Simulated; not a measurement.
# CuO4Gd2, PBE: a self-consistent calculation at fixed positions

Program: an electronic-structure code (development build), plane waves with its own PAW datasets. The cell matches entry 2020198 of the Crystallography Open Database, at 1.004 times its volume per atom.

## Input

Lengths are in Å, energies in eV and positions fractional. Keys for the starting density, mixing and convergence are left out.

```yaml
crystal:
  lattice:
    - [-1.94882734, 1.94882734, 5.94762877]
    - [1.94882734, -1.94882734, 5.94762877]
    - [1.94882734, 1.94882734, -5.94762877]
  symmetry: { detect: false, time_reversal: true }
  atoms:
    - { symbol: Cu, position: [0.0, 0.0, 0.0], spin: 1.0 }
    - { symbol: O, position: [0.5, 0.0, 0.5] }
    - { symbol: O, position: [0.0, 0.5, 0.5] }
    - { symbol: O, position: [0.75, 0.25, 0.5] }
    - { symbol: O, position: [0.25, 0.75, 0.5] }
    - { symbol: Gd, position: [0.34916, 0.34916, 0.0], spin: 7.0 }
    - { symbol: Gd, position: [0.65084, 0.65084, 0.0], spin: 7.0 }
kpoints:
  mp_grid: { grid: [5, 5, 6], shift: [0.0, 0.0, 0.5] }
magnetization:
  spin_polarized: true
scf:
  occupations: { method: fermi_dirac }
  lower_state_search: standard
hamiltonian:
  pseudopotentials: { kind: paw }
  xc: pbe
basis:
  ecutwfc: 420
```

## Result

- Free energy: -27567.7952 eV per cell, -3938.2565 eV per atom (its zero depends on the PAW datasets)
- Energy extrapolated to zero smearing: -27567.7803 eV per cell
- Valence electrons: 79
- k-points at the start of the run: 75
- Spin: collinear
- Total spin moment of the cell: about 0.0 μB

Electrons near each atom are the smooth valence density's integral over a sphere (radii in Å: Cu 1.40, O 0.95, Gd 1.40). The spheres may overlap, only waves up to 11 Å⁻¹ are summed, and the values aren't ionic charges. The spin moments are the program's own, from other spheres that don't overlap.

| Atom | Electrons | Spin moment, μB |
|---|---|---|
| Cu 1 | 19.09 | 0.00 |
| O 2 | 5.65 | 0.00 |
| O 3 | 5.65 | 0.00 |
| O 4 | 5.73 | 0.00 |
| O 5 | 5.73 | 0.00 |
| Gd 6 | 15.82 | 6.78 |
| Gd 7 | 15.82 | -6.78 |

Long-wave Fourier components of the smooth valence density, as its integral over the cell times exp(-iG·r), in electrons:

| h k l | d, Å | Re | Im |
|---|---|---|---|
| 1 1 -1 | 5.948 | 7.69 | 0.00 |
| 0 1 -1 | 3.704 | 1.38 | 0.00 |
| 0 1 0 | 3.704 | 1.38 | 0.00 |
| 1 0 0 | 3.704 | 1.38 | 0.00 |
| 1 0 -1 | 3.704 | 1.38 | 0.00 |
| 2 2 -2 | 2.974 | 15.9 | 0.00 |
| 1 2 -1 | 2.780 | 32.6 | 0.00 |
| 1 2 -2 | 2.780 | 32.6 | 0.00 |
| 2 1 -1 | 2.780 | 32.6 | 0.00 |
| 2 1 -2 | 2.780 | 32.6 | 0.00 |
| 0 0 1 | 2.756 | 16.1 | 0.00 |
| 1 -1 0 | 2.756 | 16.1 | 0.00 |
| 0 2 -1 | 2.501 | 7.76 | 0.00 |
| 1 1 0 | 2.501 | 7.76 | 0.00 |

This state isn't known to be the ground state.
